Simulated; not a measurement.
# Ti2N2Br2, r2SCAN: a self-consistent calculation at fixed positions

Program: an electronic-structure code (development build), plane waves with its own PAW datasets. The cell is strained, with displaced atoms. It was generated, and needn't be a real material.

## Input

Lengths are in Å, energies in eV and positions fractional. Keys for the starting density, mixing and convergence are left out.

```yaml
crystal:
  lattice:
    - [3.872442, 0.049733, 0.030543]
    - [0.042413, 3.405811, -0.003297]
    - [0.064805, -0.008202, 8.166283]
  atoms:
    - { symbol: Ti, position: [0.988208, 0.503002, 0.087333] }
    - { symbol: Ti, position: [0.510595, 0.015138, 0.925996] }
    - { symbol: "N", position: [0.038167, 0.004272, 0.967162] }
    - { symbol: "N", position: [0.512391, 0.495553, 0.056243] }
    - { symbol: Br, position: [0.018208, 0.001749, 0.335141] }
    - { symbol: Br, position: [0.477697, 0.475684, 0.672817] }
kpoints:
  mp_grid: { grid: [5, 5, 3], shift: [0.5, 0.5, 0.0] }
magnetization:
  spin_polarized: true
scf:
  occupations: { method: fermi_dirac }
hamiltonian:
  pseudopotentials: { kind: paw }
  xc: r2scan
basis:
  ecutwfc: 500
```

## Result

- Free energy: -11373.3129 eV per cell, -1895.5521 eV per atom (its zero depends on the PAW datasets)
- Energy extrapolated to zero smearing: -11373.3127 eV per cell
- Valence electrons: 48
- k-points at the start of the run: 38
- Spin: collinear, with every site's spin moment under 0.01 μB

Electrons near each atom are the smooth valence density's integral over a sphere (radii in Å: Ti 1.40, N 1.02, Br 1.40). The spheres may overlap, only waves up to 11 Å⁻¹ are summed, and the values aren't ionic charges.

| Atom | Electrons |
|---|---|
| Ti 1 | 11.79 |
| Ti 2 | 11.68 |
| N 3 | 5.13 |
| N 4 | 5.11 |
| Br 5 | 6.11 |
| Br 6 | 6.10 |

Long-wave Fourier components of the smooth valence density, as the integral over the cell of the density times exp(-iG·r), in electrons:

| h k l | d, Å | Re | Im |
|---|---|---|---|
| 0 0 1 | 8.165 | 22.2 | -1.33 |
| 0 0 2 | 4.083 | 11.6 | -1.58 |
| 1 0 0 | 3.871 | -0.09 | -0.50 |
| 1 0 1 | 3.520 | 0.05 | -11.2 |
| 1 0 -1 | 3.477 | -0.90 | 12.6 |
| 0 1 0 | 3.405 | 0.01 | -1.42 |
| 0 1 -1 | 3.145 | -0.53 | -4.18 |
| 0 1 1 | 3.140 | 1.03 | 3.22 |
| 1 0 2 | 2.832 | 0.25 | -3.58 |
| 1 0 -2 | 2.787 | -0.90 | 4.36 |
| 0 0 3 | 2.722 | 9.71 | -1.40 |
| 0 1 -2 | 2.618 | 1.21 | -17.9 |
| 0 1 2 | 2.612 | 1.87 | 17.3 |
| 1 1 0 | 2.589 | -2.52 | 0.03 |

This state isn't known to be the ground state.
